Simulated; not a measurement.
# Y3Ga3Mg3, r2SCAN with spin-orbit coupling: a self-consistent calculation at fixed positions

Program: an electronic-structure code (development build), plane waves with its own PAW datasets. The cell is strained, with displaced atoms. It was generated, and needn't be a real material.

## Input

Lengths are in Å, energies in eV and positions fractional. Keys for the starting density, mixing and convergence are left out.

```yaml
crystal:
  lattice:
    - [3.742604, 6.444092, -0.089373]
    - [-3.592859, 6.357637, -0.075053]
    - [-0.008709, -0.057732, 4.595549]
  atoms:
    - { symbol: "Y", position: [0.591573, 0.419581, 0.496487] }
    - { symbol: "Y", position: [0.428405, 0.988754, 0.475713] }
    - { symbol: "Y", position: [0.000691, 0.567585, 0.485475] }
    - { symbol: Ga, position: [0.34787, 0.330177, 0.994783] }
    - { symbol: Ga, position: [0.679484, 0.653876, 0.016415] }
    - { symbol: Ga, position: [0.009381, 0.99449, 0.468232] }
    - { symbol: Mg, position: [0.239965, 0.752879, 0.98414] }
    - { symbol: Mg, position: [0.76438, 0.989804, 0.998403] }
    - { symbol: Mg, position: [0.002288, 0.238032, 0.0242] }
kpoints:
  mp_grid: { grid: [3, 3, 4], shift: [0.5, 0.0, 0.0] }
magnetization:
  noncollinear: true
  spin_orbit: true
scf:
  occupations: { method: fermi_dirac }
hamiltonian:
  pseudopotentials: { kind: paw_fr }
  xc: r2scan
basis:
  ecutwfc: 500
```

## Result

- Free energy: -28712.3189 eV per cell, -3190.2577 eV per atom (its zero depends on the PAW datasets)
- Energy extrapolated to zero smearing: -28712.2809 eV per cell
- Valence electrons: 102
- k-points at the start of the run: 19
- Spin: spinor wavefunctions, with every site's spin moment under 0.01 μB

Electrons near each atom are the smooth valence density's integral over a sphere (radii in Å: Y 1.40, Ga 1.40, Mg 1.40). The spheres may overlap, only waves up to 11 Å⁻¹ are summed, and the values aren't ionic charges.

| Atom | Electrons |
|---|---|
| Y 1 | 8.76 |
| Y 2 | 8.74 |
| Y 3 | 8.75 |
| Ga 4 | 12.04 |
| Ga 5 | 12.10 |
| Ga 6 | 12.07 |
| Mg 7 | 8.92 |
| Mg 8 | 8.93 |
| Mg 9 | 8.96 |

Long-wave Fourier components of the smooth valence density, as the integral over the cell of the density times exp(-iG·r), in electrons:

| h k l | d, Å | Re | Im |
|---|---|---|---|
| 1 0 0 | 6.428 | 3.63 | 1.12 |
| 1 1 0 | 6.398 | 3.49 | -0.83 |
| 0 1 0 | 6.300 | 2.10 | 0.36 |
| 0 0 1 | 4.594 | 13.5 | -5.37 |
| 1 1 -1 | 3.777 | -3.38 | 1.72 |
| 1 0 -1 | 3.766 | -8.06 | 3.10 |
| 0 1 -1 | 3.729 | -6.58 | 1.58 |
| 2 1 0 | 3.725 | 16.6 | -5.97 |
| 1 0 1 | 3.710 | -5.15 | -1.85 |
| 0 1 1 | 3.695 | -7.53 | -2.22 |
| 1 1 1 | 3.688 | -8.97 | 2.32 |
| 1 -1 0 | 3.667 | 15.7 | 0.39 |
| 1 2 0 | 3.650 | 15.4 | 3.75 |
| 2 0 0 | 3.214 | 4.34 | -0.11 |

This state isn't known to be the ground state.
